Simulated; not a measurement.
# As2Rh2La2, PBE: a self-consistent calculation at fixed positions

Program: an electronic-structure code (development build), plane waves with its own PAW datasets. The cell matches entry 1532308 of the Crystallography Open Database, at 0.968 times its volume per atom.

## Input

Lengths are in Å, energies in eV and positions fractional. Keys for the starting density, mixing and convergence are left out.

```yaml
crystal:
  lattice:
    - [-2.07100567, 2.07100567, 7.39468228]
    - [2.07100567, -2.07100567, 7.39468228]
    - [2.07100567, 2.07100567, -7.39468228]
  atoms:
    - { symbol: As, position: [0.0, 0.0, 0.0] }
    - { symbol: As, position: [0.75, 0.25, 0.5] }
    - { symbol: Rh, position: [0.16511, 0.16511, 0.0] }
    - { symbol: Rh, position: [0.91511, 0.41511, 0.5] }
    - { symbol: La, position: [0.5808, 0.5808, 0.0] }
    - { symbol: La, position: [0.3308, 0.8308, 0.5] }
kpoints:
  mp_grid: { grid: [5, 5, 6], shift: [0.0, 0.0, 0.5] }
magnetization:
  spin_polarized: false
scf:
  occupations: { method: fermi_dirac }
  lower_state_search: "off"
hamiltonian:
  pseudopotentials: { kind: paw }
  xc: pbe
basis:
  ecutwfc: 420
```

## Result

- Free energy: -35025.0303 eV per cell, -5837.5051 eV per atom (its zero depends on the PAW datasets)
- Energy extrapolated to zero smearing: -35024.9762 eV per cell
- Valence electrons: 86
- k-points at the start of the run: 45
- Spin: not polarised

Electrons near each atom are the smooth valence density's integral over a sphere (radii in Å: As 1.40, Rh 1.40, La 1.40). The spheres may overlap, only waves up to 11 Å⁻¹ are summed, and the values aren't ionic charges.

| Atom | Electrons |
|---|---|
| As 1 | 14.47 |
| As 2 | 14.47 |
| Rh 3 | 16.50 |
| Rh 4 | 16.50 |
| La 5 | 8.26 |
| La 6 | 8.26 |

Long-wave Fourier components of the smooth valence density, as its integral over the cell times exp(-iG·r), in electrons:

| h k l | d, Å | Re | Im |
|---|---|---|---|
| 0 1 0 | 3.989 | 4.90 | -21.5 |
| 0 1 -1 | 3.989 | 21.5 | 4.89 |
| 1 0 0 | 3.989 | 21.5 | 4.90 |
| 1 0 -1 | 3.989 | 4.89 | -21.5 |
| 2 2 -2 | 3.697 | 4.60 | 11.3 |
| 1 2 -2 | 3.171 | 3.01 | 5.07 |
| 1 2 -1 | 3.171 | -5.07 | 3.01 |
| 2 1 -2 | 3.171 | -5.07 | 3.01 |
| 2 1 -1 | 3.171 | 3.01 | 5.07 |
| 0 2 -1 | 2.723 | 12.8 | -22.9 |
| 1 1 0 | 2.723 | 12.8 | -22.9 |
| 1 1 -2 | 2.723 | 12.8 | -22.9 |
| 2 0 -1 | 2.723 | 12.8 | -22.9 |
| 2 3 -3 | 2.407 | 5.48 | 23.6 |

This state isn't known to be the ground state.
